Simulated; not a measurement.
# N2Nb2Cr2, PBE with spin-orbit coupling: a self-consistent calculation at fixed positions

Program: an electronic-structure code (development build), plane waves with its own PAW datasets. The cell is strained, with displaced atoms. It was generated, and needn't be a real material.

## Input

Lengths are in Å, energies in eV and positions fractional. Keys for the starting density, mixing and convergence are left out.

```yaml
crystal:
  lattice:
    - [2.963786, 0.001318, 0.023411]
    - [0.001318, 2.960729, -0.038962]
    - [0.056975, -0.09482, 7.120437]
  atoms:
    - { symbol: "N", position: [0.996172, 0.49314, 0.349259] }
    - { symbol: "N", position: [0.495155, 0.999659, 0.654603] }
    - { symbol: Nb, position: [0.005663, 0.506587, 0.670482], spin: 1, spin_axis: [0.008, -0.01331, 0.99988] }
    - { symbol: Nb, position: [0.502067, 0.990709, 0.331839], spin: 1, spin_axis: [0.008, -0.01331, 0.99988] }
    - { symbol: Cr, position: [4.0e-06, 0.485376, 0.086702], spin: 3, spin_axis: [0.008, -0.01331, 0.99988] }
    - { symbol: Cr, position: [0.515178, 0.995902, 0.912874], spin: 3, spin_axis: [0.008, -0.01331, 0.99988] }
kpoints:
  mp_grid: { grid: [6, 6, 3], shift: [0.5, 0.0, 0.0] }
magnetization:
  noncollinear: true
  spin_orbit: true
scf:
  occupations: { method: fermi_dirac }
hamiltonian:
  pseudopotentials: { kind: paw_fr }
  xc: pbe
basis:
  ecutwfc: 420
```

## Result

- Free energy: -16634.2154 eV per cell, -2772.3692 eV per atom (its zero depends on the PAW datasets)
- Energy extrapolated to zero smearing: -16634.1749 eV per cell
- Valence electrons: 64
- k-points at the start of the run: 108
- Spin: spinor wavefunctions, with every site's spin moment under 0.01 μB

Electrons near each atom are the smooth valence density's integral over a sphere (radii in Å: N 1.02, Nb 1.40, Cr 1.40). The spheres may overlap, only waves up to 11 Å⁻¹ are summed, and the values aren't ionic charges.

| Atom | Electrons |
|---|---|
| N 1 | 5.29 |
| N 2 | 5.31 |
| Nb 3 | 12.06 |
| Nb 4 | 12.04 |
| Cr 5 | 14.30 |
| Cr 6 | 14.37 |

Long-wave Fourier components of the smooth valence density, as the integral over the cell of the density times exp(-iG·r), in electrons:

| h k l | d, Å | Re | Im |
|---|---|---|---|
| 0 0 1 | 7.118 | 5.76 | 0.18 |
| 0 0 2 | 3.559 | -1.47 | 0.21 |
| 1 0 0 | 2.963 | 0.04 | 0.73 |
| 0 1 0 | 2.960 | 0.03 | -0.07 |
| 0 1 -1 | 2.759 | 0.58 | -4.27 |
| 1 0 1 | 2.751 | 0.03 | -2.74 |
| 1 0 -1 | 2.720 | 0.09 | 4.37 |
| 0 1 1 | 2.708 | -0.56 | 2.87 |
| 0 0 3 | 2.373 | 14.1 | -0.41 |
| 0 1 -2 | 2.306 | 0.73 | -17.1 |
| 1 0 2 | 2.295 | -0.93 | -16.1 |
| 1 0 -2 | 2.260 | 1.02 | 16.6 |
| 0 1 2 | 2.247 | -0.76 | 15.7 |
| 1 1 0 | 2.095 | -26.4 | -0.25 |

This state isn't known to be the ground state.
